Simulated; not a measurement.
# C4N7Hg4, PBE: a self-consistent calculation at fixed positions

Program: an electronic-structure code (development build), plane waves with its own PAW datasets. The cell is a crystal's, with a point defect. It was generated, and needn't be a real material.

## Input

Lengths are in Å, energies in eV and positions fractional. Keys for the starting density, mixing and convergence are left out.

```yaml
crystal:
  lattice:
    - [6.696332, -0.064083, 0.032751]
    - [-0.065276, 6.981594, 0.074609]
    - [-2.113952, 0.075003, 5.071469]
  atoms:
    - { symbol: C, position: [0.228135, 0.116123, 0.434863] }
    - { symbol: C, position: [0.272021, 0.617502, 0.5657] }
    - { symbol: C, position: [0.770149, 0.878606, 0.566181] }
    - { symbol: C, position: [0.730324, 0.380981, 0.437489] }
    - { symbol: "N", position: [0.217153, 0.130907, 0.182743] }
    - { symbol: "N", position: [0.280823, 0.633412, 0.820505] }
    - { symbol: "N", position: [0.786409, 0.872586, 0.821008] }
    - { symbol: "N", position: [0.708605, 0.376657, 0.173038] }
    - { symbol: "N", position: [0.200142, 0.624865, 0.340885] }
    - { symbol: "N", position: [0.700004, 0.874632, 0.34758] }
    - { symbol: "N", position: [0.801001, 0.378844, 0.659242] }
    - { symbol: Hg, position: [0.752971, 0.13204, 0.995455] }
    - { symbol: Hg, position: [0.741226, 0.625309, 0.999757] }
    - { symbol: Hg, position: [0.247918, 0.87075, 0.007397] }
    - { symbol: Hg, position: [0.259434, 0.364818, 4.9e-05] }
kpoints:
  mp_grid: { grid: [3, 3, 4], shift: [0.0, 0.5, 0.0] }
magnetization:
  spin_polarized: false
scf:
  occupations: { method: fermi_dirac }
  lower_state_search: "off"
hamiltonian:
  pseudopotentials: { kind: paw }
  xc: pbe
basis:
  ecutwfc: 420
```

## Result

- Free energy: -58932.6915 eV per cell, -3928.8461 eV per atom (its zero depends on the PAW datasets)
- Energy extrapolated to zero smearing: -58932.6495 eV per cell
- Valence electrons: 131
- k-points at the start of the run: 19
- Spin: not polarised

Electrons near each atom are the smooth valence density's integral over a sphere (radii in Å: C 1.06, N 1.02, Hg 1.40). The spheres may overlap, only waves up to 11 Å⁻¹ are summed, and the values aren't ionic charges.

| Atom | Electrons |
|---|---|
| C 1 | 3.78 |
| C 2 | 5.10 |
| C 3 | 5.29 |
| C 4 | 5.12 |
| N 5 | 5.17 |
| N 6 | 5.14 |
| N 7 | 5.18 |
| N 8 | 5.15 |
| N 9 | 5.39 |
| N 10 | 5.47 |
| N 11 | 5.43 |
| Hg 12 | 18.63 |
| Hg 13 | 18.77 |
| Hg 14 | 18.67 |
| Hg 15 | 18.75 |

Long-wave Fourier components of the smooth valence density, as the integral over the cell of the density times exp(-iG·r), in electrons:

| h k l | d, Å | Re | Im |
|---|---|---|---|
| 0 1 0 | 6.979 | -3.47 | 2.65 |
| 1 0 0 | 6.193 | -0.05 | 4.15 |
| 0 0 1 | 5.081 | 55.1 | -3.69 |
| 1 0 -1 | 4.960 | 2.75 | -3.41 |
| 1 -1 0 | 4.654 | -0.30 | 2.46 |
| 1 1 0 | 4.611 | 5.27 | 0.94 |
| 0 1 1 | 4.151 | -4.37 | -4.96 |
| 1 -1 -1 | 4.098 | 11.8 | -1.37 |
| 0 1 -1 | 4.066 | 6.66 | 0.07 |
| 1 1 -1 | 3.990 | 7.97 | -4.46 |
| 0 2 0 | 3.490 | -3.47 | 3.87 |
| 1 0 1 | 3.353 | -5.98 | -0.47 |
| 2 0 -1 | 3.249 | -33.2 | -0.99 |
| 2 0 0 | 3.097 | -80.5 | -2.10 |

This state isn't known to be the ground state.
